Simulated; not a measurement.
# Pb2B4, r2SCAN: a self-consistent calculation at fixed positions

Program: an electronic-structure code (development build), plane waves with its own PAW datasets. The cell is a known structure type with other elements put in, then strained and with its atoms displaced. It was generated, and needn't be a real material.

## Input

Lengths are in Å, energies in eV and positions fractional. Keys for the starting density, mixing and convergence are left out.

```yaml
crystal:
  lattice:
    - [1.796075, 3.052505, -0.075146]
    - [-1.64488, 2.965212, -0.019628]
    - [-0.143162, -0.141097, 8.872826]
  atoms:
    - { symbol: Pb, position: [0.344949, 0.419157, 0.263045] }
    - { symbol: Pb, position: [0.649257, 0.700583, 0.755045] }
    - { symbol: B, position: [0.318138, 0.416932, 0.558256] }
    - { symbol: B, position: [0.604291, 0.712626, 0.087028] }
    - { symbol: B, position: [0.370282, 0.300234, 0.964753] }
    - { symbol: B, position: [0.609429, 0.695215, 0.446548] }
kpoints:
  mp_grid: { grid: [6, 6, 2], shift: [0.5, 0.0, 0.0] }
magnetization:
  spin_polarized: false
scf:
  occupations: { method: fermi_dirac }
  lower_state_search: "off"
hamiltonian:
  pseudopotentials: { kind: paw }
  xc: r2scan
basis:
  ecutwfc: 500
```

## Result

- Free energy: -24457.7916 eV per cell, -4076.2986 eV per atom (its zero depends on the PAW datasets)
- Energy extrapolated to zero smearing: -24457.7495 eV per cell
- Valence electrons: 40
- k-points at the start of the run: 36
- Spin: not polarised

Electrons near each atom are the smooth valence density's integral over a sphere (radii in Å: Pb 1.40, B 1.15). The spheres may overlap, only waves up to 11 Å⁻¹ are summed, and the values aren't ionic charges.

| Atom | Electrons |
|---|---|
| Pb 1 | 12.25 |
| Pb 2 | 12.07 |
| B 3 | 2.44 |
| B 4 | 2.50 |
| B 5 | 2.37 |
| B 6 | 2.52 |

Long-wave Fourier components of the smooth valence density, as its integral over the cell times exp(-iG·r), in electrons:

| h k l | d, Å | Re | Im |
|---|---|---|---|
| 0 0 1 | 8.866 | -0.77 | -0.71 |
| 0 0 2 | 4.433 | -14.1 | 1.23 |
| 1 0 0 | 3.049 | -12.4 | -0.68 |
| 1 1 0 | 3.005 | -5.46 | 1.38 |
| 0 0 3 | 2.955 | 0.70 | -0.64 |
| 1 0 -1 | 2.922 | 10.5 | 0.51 |
| 0 1 0 | 2.921 | -10.8 | 4.00 |
| 1 1 -1 | 2.873 | -11.9 | 3.85 |
| 1 0 1 | 2.846 | -10.4 | 0.97 |
| 1 1 1 | 2.820 | 10.4 | -5.20 |
| 0 1 1 | 2.784 | -7.33 | 3.64 |
| 0 1 -1 | 2.765 | 9.62 | -3.79 |
| 1 0 -2 | 2.564 | 5.00 | 0.18 |
| 1 1 -2 | 2.523 | 2.95 | -0.62 |

This state isn't known to be the ground state.
